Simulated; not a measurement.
# Zn4S4Sr2Ga2H2Si2, PBEsol: a self-consistent calculation at fixed positions

Program: an electronic-structure code (development build), plane waves with its own PAW datasets. The cell is a stack of two films. It was generated, and needn't be a real material.

## Input

Lengths are in Å, energies in eV and positions fractional. Keys for the starting density, mixing and convergence are left out.

```yaml
crystal:
  lattice:
    - [3.809133, -0.000373, -0.001099]
    - [1.904241, 3.296826, -0.001223]
    - [-0.005797, -0.004102, 20.069543]
  atoms:
    - { symbol: Zn, position: [0.574772, 0.055836, 0.025394] }
    - { symbol: Zn, position: [0.582718, 0.022076, 0.231155] }
    - { symbol: Zn, position: [0.59135, 0.010241, 0.132159] }
    - { symbol: Zn, position: [0.561786, 0.045679, 0.339115] }
    - { symbol: S, position: [0.917077, 0.406784, 0.082424] }
    - { symbol: S, position: [0.898427, 0.389192, 0.287578] }
    - { symbol: S, position: [0.248437, 0.701024, 0.180921] }
    - { symbol: S, position: [0.220186, 0.711863, 0.389887] }
    - { symbol: Sr, position: [0.456046, 0.585355, 0.506335] }
    - { symbol: Sr, position: [0.446567, 0.603838, 0.792002] }
    - { symbol: Ga, position: [0.1449, 0.256248, 0.667785] }
    - { symbol: Ga, position: [0.105626, 0.280155, 0.94677] }
    - { symbol: H, position: [0.171367, 0.266932, 0.480292] }
    - { symbol: H, position: [0.139896, 0.264322, 0.764529] }
    - { symbol: Si, position: [0.792374, 0.933016, 0.635051] }
    - { symbol: Si, position: [0.758383, 0.956478, 0.913497] }
kpoints:
  mp_grid: { grid: [6, 6, 1], shift: [0.0, 0.0, 0.5] }
magnetization:
  spin_polarized: false
scf:
  occupations: { method: fermi_dirac }
  lower_state_search: "off"
hamiltonian:
  pseudopotentials: { kind: paw }
  xc: pbesol
total_charge: 1
basis:
  ecutwfc: 420
```

## Result

- Free energy: -32417.1328 eV per cell, -2026.0708 eV per atom (its zero depends on the PAW datasets)
- Energy extrapolated to zero smearing: -32417.0611 eV per cell
- Valence electrons: 127
- k-points at the start of the run: 20
- Spin: not polarised

Electrons near each atom are the smooth valence density's integral over a sphere (radii in Å: Zn 1.40, S 1.32, Sr 1.40, Ga 1.40, H 0.66, Si 1.40). The spheres may overlap, only waves up to 11 Å⁻¹ are summed, and the values aren't ionic charges.

| Atom | Electrons |
|---|---|
| Zn 1 | 11.86 |
| Zn 2 | 12.20 |
| Zn 3 | 12.36 |
| Zn 4 | 11.75 |
| S 5 | 5.48 |
| S 6 | 5.44 |
| S 7 | 5.51 |
| S 8 | 5.41 |
| Sr 9 | 8.22 |
| Sr 10 | 8.10 |
| Ga 11 | 12.43 |
| Ga 12 | 12.61 |
| H 13 | 0.65 |
| H 14 | 0.68 |
| Si 15 | 3.44 |
| Si 16 | 3.65 |

Long-wave Fourier components of the smooth valence density, as its integral over the cell times exp(-iG·r), in electrons:

| h k l | d, Å | Re | Im |
|---|---|---|---|
| 0 0 1 | 20.070 | 14.9 | -19.2 |
| 0 0 2 | 10.035 | -5.13 | -7.44 |
| 0 0 3 | 6.690 | 14.6 | 1.70 |
| 0 0 4 | 5.017 | 2.09 | 7.21 |
| 0 0 5 | 4.014 | -4.17 | 5.85 |
| 0 0 6 | 3.345 | 16.6 | 6.77 |
| 1 0 0 | 3.299 | -20.7 | -1.41 |
| 1 1 0 | 3.298 | -30.4 | 6.39 |
| 0 1 0 | 3.297 | 19.6 | -18.9 |
| 1 0 -1 | 3.255 | -18.8 | -12.6 |
| 1 0 1 | 3.255 | 17.3 | 28.5 |
| 1 1 -1 | 3.255 | -35.3 | -7.03 |
| 1 1 1 | 3.254 | 3.69 | 14.5 |
| 0 1 -1 | 3.254 | 5.52 | 12.8 |

This state isn't known to be the ground state.
